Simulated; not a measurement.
# Zn2Pd2, PBE: a self-consistent calculation at fixed positions

Program: an electronic-structure code (development build), plane waves with its own PAW datasets. The cell matches entry 1538775 of the Crystallography Open Database, at 0.981 times its volume per atom.

## Input

Lengths are in Å, energies in eV and positions fractional. Keys for the starting density, mixing and convergence are left out.

```yaml
crystal:
  lattice:
    - [4.07391215, 0.0, 0.0]
    - [0.0, 4.07391215, 0.0]
    - [0.0, 0.0, 3.32470977]
  atoms:
    - { symbol: Zn, position: [0.0, 0.5, 0.5] }
    - { symbol: Zn, position: [0.5, 0.0, 0.5] }
    - { symbol: Pd, position: [0.0, 0.0, 0.0] }
    - { symbol: Pd, position: [0.5, 0.5, 0.0] }
kpoints:
  mp_grid: { grid: [5, 5, 5], shift: [0.0, 0.0, 0.5] }
magnetization:
  spin_polarized: false
scf:
  occupations: { method: fermi_dirac, width: 0.0153 }
hamiltonian:
  pseudopotentials: { kind: paw }
  xc: pbe
basis:
  ecutwfc: 420
```

## Result

- Free energy: -20585.9925 eV per cell, -5146.4981 eV per atom (its zero depends on the PAW datasets)
- Energy extrapolated to zero smearing: -20585.9919 eV per cell
- Valence electrons: 60
- k-points at the start of the run: 18
- Spin: not polarised

Electrons near each atom are the smooth valence density's integral over a sphere (radii in Å: Zn 1.40, Pd 1.40). The spheres may overlap, only waves up to 11 Å⁻¹ are summed, and the values aren't ionic charges.

| Atom | Electrons |
|---|---|
| Zn 1 | 11.51 |
| Zn 2 | 11.51 |
| Pd 3 | 17.46 |
| Pd 4 | 17.46 |

Long-wave Fourier components of the smooth valence density, as its integral over the cell times exp(-iG·r), in electrons:

| h k l | d, Å | Re | Im |
|---|---|---|---|
| 0 0 1 | 3.325 | 7.35 | 0.00 |
| 1 1 0 | 2.881 | 6.05 | 0.00 |
| 1 -1 0 | 2.881 | 6.05 | 0.00 |
| 1 1 1 | 2.177 | 30.2 | 0.00 |
| 1 1 -1 | 2.177 | 30.2 | 0.00 |
| 1 -1 1 | 2.177 | 30.2 | 0.00 |
| 1 -1 -1 | 2.177 | 30.2 | 0.00 |
| 0 2 0 | 2.037 | 28.1 | 0.00 |
| 2 0 0 | 2.037 | 28.1 | 0.00 |
| 0 2 1 | 1.737 | 0.39 | 0.00 |
| 0 2 -1 | 1.737 | 0.39 | 0.00 |
| 2 0 1 | 1.737 | 0.39 | 0.00 |
| 2 0 -1 | 1.737 | 0.39 | 0.00 |
| 0 0 2 | 1.662 | 21.4 | 0.00 |

This state isn't known to be the ground state.
